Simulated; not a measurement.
# Cu2P2Na4, r2SCAN: a self-consistent calculation at fixed positions

Program: an electronic-structure code (development build), plane waves with its own PAW datasets. The cell is strained, with displaced atoms. It was generated, and needn't be a real material.

## Input

Lengths are in Å, energies in eV and positions fractional. Keys for the starting density, mixing and convergence are left out.

```yaml
crystal:
  lattice:
    - [4.482582, 3.616174, -0.003226]
    - [4.470238, -3.600841, -0.054093]
    - [0.03504, -0.038624, -5.545021]
  atoms:
    - { symbol: Cu, position: [0.508773, 0.515354, 0.05964] }
    - { symbol: Cu, position: [0.485586, 0.522429, 0.498488] }
    - { symbol: P, position: [0.247191, 0.761851, 0.75402] }
    - { symbol: P, position: [0.787096, 0.258856, 0.257336] }
    - { symbol: Na, position: [0.652178, 0.944905, 0.722336] }
    - { symbol: Na, position: [0.310762, 0.006676, 0.263213] }
    - { symbol: Na, position: [0.958343, 0.685887, 0.26295] }
    - { symbol: Na, position: [0.023854, 0.353553, 0.70777] }
kpoints:
  mp_grid: { grid: [3, 3, 3], shift: [0.0, 0.0, 0.5] }
magnetization:
  spin_polarized: false
scf:
  occupations: { method: fermi_dirac }
  lower_state_search: "off"
hamiltonian:
  pseudopotentials: { kind: paw }
  xc: r2scan
basis:
  ecutwfc: 500
```

## Result

- Free energy: -20738.0584 eV per cell, -2592.2573 eV per atom (its zero depends on the PAW datasets)
- Energy extrapolated to zero smearing: -20738.0583 eV per cell
- Valence electrons: 84
- k-points at the start of the run: 14
- Spin: not polarised

Electrons near each atom are the smooth valence density's integral over a sphere (radii in Å: Cu 1.40, P 1.39, Na 1.40). The spheres may overlap, only waves up to 11 Å⁻¹ are summed, and the values aren't ionic charges.

| Atom | Electrons |
|---|---|
| Cu 1 | 18.55 |
| Cu 2 | 18.56 |
| P 3 | 4.46 |
| P 4 | 4.48 |
| Na 5 | 8.25 |
| Na 6 | 8.23 |
| Na 7 | 8.25 |
| Na 8 | 8.24 |

Long-wave Fourier components of the smooth valence density, as the integral over the cell of the density times exp(-iG·r), in electrons:

| h k l | d, Å | Re | Im |
|---|---|---|---|
| 1 0 0 | 5.628 | -25.8 | -0.74 |
| 0 1 0 | 5.609 | -27.1 | 7.49 |
| 0 0 1 | 5.544 | -6.07 | -6.89 |
| 1 1 0 | 4.476 | 20.3 | -6.43 |
| 0 1 1 | 3.981 | 4.94 | 4.51 |
| 1 0 -1 | 3.955 | 3.14 | -2.21 |
| 1 0 1 | 3.944 | -4.08 | 5.72 |
| 0 1 -1 | 3.906 | -3.75 | -4.56 |
| 1 -1 0 | 3.608 | 17.0 | 3.89 |
| 1 1 1 | 3.505 | 0.09 | -9.69 |
| 1 1 -1 | 3.461 | 3.13 | 8.28 |
| 1 -1 -1 | 3.044 | 24.9 | 2.76 |
| 1 -1 1 | 3.005 | -23.2 | -11.6 |
| 2 0 0 | 2.814 | 30.1 | 1.34 |

This state isn't known to be the ground state.
